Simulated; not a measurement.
# HHo2C2, PBE: a self-consistent calculation at fixed positions

Program: an electronic-structure code (development build), plane waves with its own PAW datasets. The cell is a known structure type with other elements put in, then strained and with its atoms displaced. It was generated, and needn't be a real material.

## Input

Lengths are in Å, energies in eV and positions fractional. Keys for the starting density, mixing and convergence are left out.

```yaml
crystal:
  lattice:
    - [-0.103059, 3.563279, -0.039465]
    - [3.410728, -0.103059, 0.004518]
    - [1.646584, 1.793439, -5.900859]
  atoms:
    - { symbol: H, position: [0.985562, 0.980614, 0.996099] }
    - { symbol: Ho, position: [0.348287, 0.372528, 0.29549] }
    - { symbol: Ho, position: [0.689147, 0.672341, 0.694396] }
    - { symbol: C, position: [0.139663, 0.116815, 0.708512] }
    - { symbol: C, position: [0.839714, 0.853411, 0.270111] }
kpoints:
  mp_grid: { grid: [5, 6, 3], shift: [0.0, 0.0, 0.5] }
magnetization:
  spin_polarized: false
scf:
  occupations: { method: fermi_dirac }
  lower_state_search: "off"
hamiltonian:
  pseudopotentials: { kind: paw }
  xc: pbe
basis:
  ecutwfc: 420
```

## Result

- Free energy: -23149.5739 eV per cell, -4629.9148 eV per atom (its zero depends on the PAW datasets)
- Energy extrapolated to zero smearing: -23149.0045 eV per cell
- Valence electrons: 51
- k-points at the start of the run: 46
- Spin: not polarised

Electrons near each atom are the smooth valence density's integral over a sphere (radii in Å: H 0.66, Ho 1.40, C 1.06). The spheres may overlap, only waves up to 11 Å⁻¹ are summed, and the values aren't ionic charges.

| Atom | Electrons |
|---|---|
| H 1 | 0.53 |
| Ho 2 | 19.14 |
| Ho 3 | 19.16 |
| C 4 | 3.65 |
| C 5 | 3.62 |

Long-wave Fourier components of the smooth valence density, as its integral over the cell times exp(-iG·r), in electrons:

| h k l | d, Å | Re | Im |
|---|---|---|---|
| 0 0 1 | 5.882 | -12.1 | -0.44 |
| 1 0 1 | 3.426 | -15.6 | 2.34 |
| 1 0 0 | 3.385 | -9.98 | 1.93 |
| 0 1 0 | 3.273 | -12.4 | 2.81 |
| 0 1 1 | 3.271 | -12.9 | 2.46 |
| 0 0 2 | 2.941 | -25.5 | -1.96 |
| 1 0 2 | 2.664 | 19.6 | -1.87 |
| 1 0 -1 | 2.607 | 20.7 | -3.56 |
| 0 1 -1 | 2.574 | 19.9 | -4.02 |
| 0 1 2 | 2.570 | 20.0 | -2.52 |
| 1 -1 0 | 2.536 | 27.9 | 0.42 |
| 1 1 1 | 2.391 | 25.6 | -4.06 |
| 1 -1 1 | 2.343 | -4.02 | -0.23 |
| 1 -1 -1 | 2.315 | -10.1 | 0.15 |

This state isn't known to be the ground state.
